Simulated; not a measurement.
# Tm2Pd4Si4La2O2Br2, r2SCAN: a self-consistent calculation at fixed positions

Program: an electronic-structure code (development build), plane waves with its own PAW datasets. The cell is a stack of two films. It was generated, and needn't be a real material.

## Input

Lengths are in Å, energies in eV and positions fractional. Keys for the starting density, mixing and convergence are left out.

```yaml
crystal:
  lattice:
    - [4.156875, -0.030293, -0.111352]
    - [0.030293, -4.066912, 0.004494]
    - [-0.480892, -0.019409, 18.178851]
  atoms:
    - { symbol: Tm, position: [0.33877, 0.511771, 0.028199] }
    - { symbol: Tm, position: [0.810087, 0.004614, 0.31055] }
    - { symbol: Pd, position: [0.318729, 0.022213, 0.166466] }
    - { symbol: Pd, position: [0.820791, 0.565621, 0.450973] }
    - { symbol: Pd, position: [0.860526, 0.523677, 0.174772] }
    - { symbol: Pd, position: [0.335259, 0.041984, 0.439516] }
    - { symbol: Si, position: [0.858783, 0.046183, 0.108815] }
    - { symbol: Si, position: [0.332925, 0.493746, 0.380014] }
    - { symbol: Si, position: [0.334229, 0.532163, 0.240964] }
    - { symbol: Si, position: [0.837081, 0.997931, 0.508453] }
    - { symbol: La, position: [0.904446, 0.973051, 0.737956] }
    - { symbol: La, position: [0.370042, 0.458189, 0.598304] }
    - { symbol: O, position: [0.403196, 0.924656, 0.664003] }
    - { symbol: O, position: [0.9027, 0.452497, 0.66738] }
    - { symbol: Br, position: [0.929733, 0.966169, 0.932305] }
    - { symbol: Br, position: [0.399005, 0.481478, 0.811888] }
kpoints:
  mp_grid: { grid: [4, 5, 1], shift: [0.0, 0.0, 0.0] }
magnetization:
  spin_polarized: false
scf:
  occupations: { method: gaussian, width: 0.1797 }
  lower_state_search: standard
hamiltonian:
  pseudopotentials: { kind: paw }
  xc: r2scan
basis:
  ecutwfc: 500
```

## Result

- Free energy: -75614.1819 eV per cell, -4725.8864 eV per atom (its zero depends on the PAW datasets)
- Energy extrapolated to zero smearing: -75613.9657 eV per cell
- Valence electrons: 182
- k-points at the start of the run: 11
- Spin: not polarised

Electrons near each atom are the smooth valence density's integral over a sphere (radii in Å: Tm 1.40, Pd 1.40, Si 1.40, La 1.40, O 0.95, Br 1.40). The spheres may overlap, only waves up to 11 Å⁻¹ are summed, and the values aren't ionic charges.

| Atom | Electrons |
|---|---|
| Tm 1 | 20.75 |
| Tm 2 | 20.84 |
| Pd 3 | 17.77 |
| Pd 4 | 17.83 |
| Pd 5 | 17.74 |
| Pd 6 | 17.82 |
| Si 7 | 3.95 |
| Si 8 | 3.98 |
| Si 9 | 3.75 |
| Si 10 | 4.07 |
| La 11 | 8.18 |
| La 12 | 8.30 |
| O 13 | 5.73 |
| O 14 | 5.72 |
| Br 15 | 6.10 |
| Br 16 | 6.18 |

Long-wave Fourier components of the smooth valence density, as its integral over the cell times exp(-iG·r), in electrons:

| h k l | d, Å | Re | Im |
|---|---|---|---|
| 0 0 1 | 18.159 | -12.7 | -40.8 |
| 0 0 2 | 9.080 | 0.90 | -11.8 |
| 0 0 3 | 6.053 | -2.98 | -25.0 |
| 0 0 4 | 4.540 | 3.67 | 30.4 |
| 1 0 0 | 4.152 | 0.64 | -1.89 |
| 1 0 -1 | 4.095 | -13.6 | -14.4 |
| 0 1 0 | 4.067 | 0.37 | 3.39 |
| 1 0 1 | 4.002 | 5.71 | -23.8 |
| 0 1 1 | 3.971 | -17.2 | -11.9 |
| 0 1 -1 | 3.966 | -16.3 | 12.9 |
| 1 0 -2 | 3.854 | 2.85 | -28.7 |
| 0 1 2 | 3.715 | -27.3 | 22.3 |
| 0 1 -2 | 3.708 | -25.1 | -18.5 |
| 1 0 2 | 3.702 | -32.8 | -17.0 |

This state isn't known to be the ground state.
